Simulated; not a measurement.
# Rh8, PBEsol: a self-consistent calculation at fixed positions

Program: an electronic-structure code (development build), plane waves with its own PAW datasets. The cell is strained, with displaced atoms. It was generated, and needn't be a real material.

## Input

Lengths are in Å, energies in eV and positions fractional. Keys for the starting density, mixing and convergence are left out.

```yaml
crystal:
  lattice:
    - [-1.904026, 3.770238, 1.897672]
    - [3.884265, 0.027285, 3.816986]
    - [3.847028, 3.757465, 0.064522]
  atoms:
    - { symbol: Rh, position: [0.042123, 0.013771, 0.989711] }
    - { symbol: Rh, position: [0.998314, 0.970244, 0.533516] }
    - { symbol: Rh, position: [0.00761, 0.529689, 0.996296] }
    - { symbol: Rh, position: [0.022147, 0.484414, 0.487066] }
    - { symbol: Rh, position: [0.474622, 0.726176, 0.992573] }
    - { symbol: Rh, position: [0.482216, 0.719611, 0.464033] }
    - { symbol: Rh, position: [0.475442, 0.252585, 0.017445] }
    - { symbol: Rh, position: [0.530348, 0.250765, 0.473584] }
kpoints:
  mp_grid: { grid: [4, 4, 4], shift: [0.5, 0.5, 0.5] }
magnetization:
  spin_polarized: false
scf:
  occupations: { method: gaussian, width: 0.0874 }
  lower_state_search: "off"
hamiltonian:
  pseudopotentials: { kind: paw }
  xc: pbesol
basis:
  ecutwfc: 420
```

## Result

- Free energy: -50708.2024 eV per cell, -6338.5253 eV per atom (its zero depends on the PAW datasets)
- Energy extrapolated to zero smearing: -50708.1795 eV per cell
- Valence electrons: 136
- k-points at the start of the run: 32
- Spin: not polarised

Electrons near each atom are the smooth valence density's integral over a sphere (radii in Å: Rh 1.40). The spheres may overlap, only waves up to 11 Å⁻¹ are summed, and the values aren't ionic charges.

| Atom | Electrons |
|---|---|
| Rh 1 | 16.47 |
| Rh 2 | 16.49 |
| Rh 3 | 16.67 |
| Rh 4 | 16.57 |
| Rh 5 | 16.68 |
| Rh 6 | 16.49 |
| Rh 7 | 16.49 |
| Rh 8 | 16.54 |

Long-wave Fourier components of the smooth valence density, as its integral over the cell times exp(-iG·r), in electrons:

| h k l | d, Å | Re | Im |
|---|---|---|---|
| 0 1 1 | 4.652 | -1.07 | 5.56 |
| 0 1 0 | 4.568 | -4.90 | 2.16 |
| 1 0 0 | 4.372 | 0.05 | -9.05 |
| 0 0 1 | 4.331 | 0.72 | -3.17 |
| 1 0 1 | 3.757 | -0.42 | 1.13 |
| 1 1 1 | 3.495 | -2.78 | -1.10 |
| 1 -1 0 | 3.489 | 0.74 | -2.72 |
| 1 -1 -1 | 2.947 | 3.00 | -7.17 |
| 1 1 0 | 2.907 | 6.34 | 1.99 |
| 0 2 1 | 2.722 | -1.34 | -3.49 |
| 1 0 -1 | 2.669 | -0.34 | -11.8 |
| 0 1 2 | 2.573 | -6.78 | -4.19 |
| 1 1 2 | 2.565 | 9.15 | -0.33 |
| 1 -1 1 | 2.534 | 2.16 | -0.36 |

This state isn't known to be the ground state.
